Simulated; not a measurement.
# SnTl2As2S6, PBE: a self-consistent calculation at fixed positions

Program: an electronic-structure code (development build), plane waves with its own PAW datasets. The cell is strained, with displaced atoms. It was generated, and needn't be a real material.

## Input

Lengths are in Å, energies in eV and positions fractional. Keys for the starting density, mixing and convergence are left out.

```yaml
crystal:
  lattice:
    - [6.618438, 0.08075, 0.084032]
    - [-3.239287, 5.644291, -0.07801]
    - [0.090121, -0.044573, 7.217349]
  atoms:
    - { symbol: Sn, position: [0.999282, 0.974923, 0.026367] }
    - { symbol: Tl, position: [0.369884, 0.670756, 0.401083] }
    - { symbol: Tl, position: [0.672946, 0.330744, 0.611386] }
    - { symbol: As, position: [0.365653, 0.68396, 0.924481] }
    - { symbol: As, position: [0.701041, 0.333683, 0.04284] }
    - { symbol: S, position: [0.185547, 0.363241, 0.798794] }
    - { symbol: S, position: [0.680573, 0.874025, 0.729982] }
    - { symbol: S, position: [0.108283, 0.844227, 0.752614] }
    - { symbol: S, position: [0.821414, 0.685328, 0.23725] }
    - { symbol: S, position: [0.305917, 0.128033, 0.219398] }
    - { symbol: S, position: [0.855663, 0.17249, 0.226868] }
kpoints:
  mp_grid: { grid: [3, 3, 3], shift: [0.0, 0.5, 0.0] }
magnetization:
  spin_polarized: false
scf:
  occupations: { method: fermi_dirac, width: 0.0125 }
  lower_state_search: "off"
hamiltonian:
  pseudopotentials: { kind: paw }
  xc: pbe
basis:
  ecutwfc: 420
```

## Result

- Free energy: -44037.6992 eV per cell, -4003.4272 eV per atom (its zero depends on the PAW datasets)
- Energy extrapolated to zero smearing: -44037.6992 eV per cell
- Valence electrons: 106
- k-points at the start of the run: 14
- Spin: not polarised

Electrons near each atom are the smooth valence density's integral over a sphere (radii in Å: Sn 1.40, Tl 1.40, As 1.40, S 1.32). The spheres may overlap, only waves up to 11 Å⁻¹ are summed, and the values aren't ionic charges.

| Atom | Electrons |
|---|---|
| Sn 1 | 12.66 |
| Tl 2 | 11.13 |
| Tl 3 | 11.13 |
| As 4 | 14.22 |
| As 5 | 13.84 |
| S 6 | 5.50 |
| S 7 | 5.28 |
| S 8 | 5.25 |
| S 9 | 5.38 |
| S 10 | 5.34 |
| S 11 | 5.39 |

Long-wave Fourier components of the smooth valence density, as the integral over the cell of the density times exp(-iG·r), in electrons:

| h k l | d, Å | Re | Im |
|---|---|---|---|
| 0 0 1 | 7.215 | 22.9 | 1.23 |
| 1 0 0 | 5.780 | -6.25 | 4.73 |
| 0 1 0 | 5.683 | -3.93 | 3.07 |
| 1 -1 0 | 5.657 | -5.22 | 2.12 |
| 1 0 1 | 4.546 | 12.8 | -2.72 |
| 1 -1 1 | 4.514 | 1.28 | -4.94 |
| 0 1 -1 | 4.493 | 10.4 | 2.08 |
| 1 0 -1 | 4.477 | 5.90 | 3.95 |
| 0 1 1 | 4.437 | 3.17 | -4.20 |
| 1 -1 -1 | 4.392 | 8.47 | 1.98 |
| 0 0 2 | 3.608 | 9.26 | -1.65 |
| 1 1 0 | 3.323 | 38.0 | -5.04 |
| 2 -1 0 | 3.308 | 37.5 | -14.2 |
| 1 -2 0 | 3.253 | 37.7 | -9.15 |

This state isn't known to be the ground state.
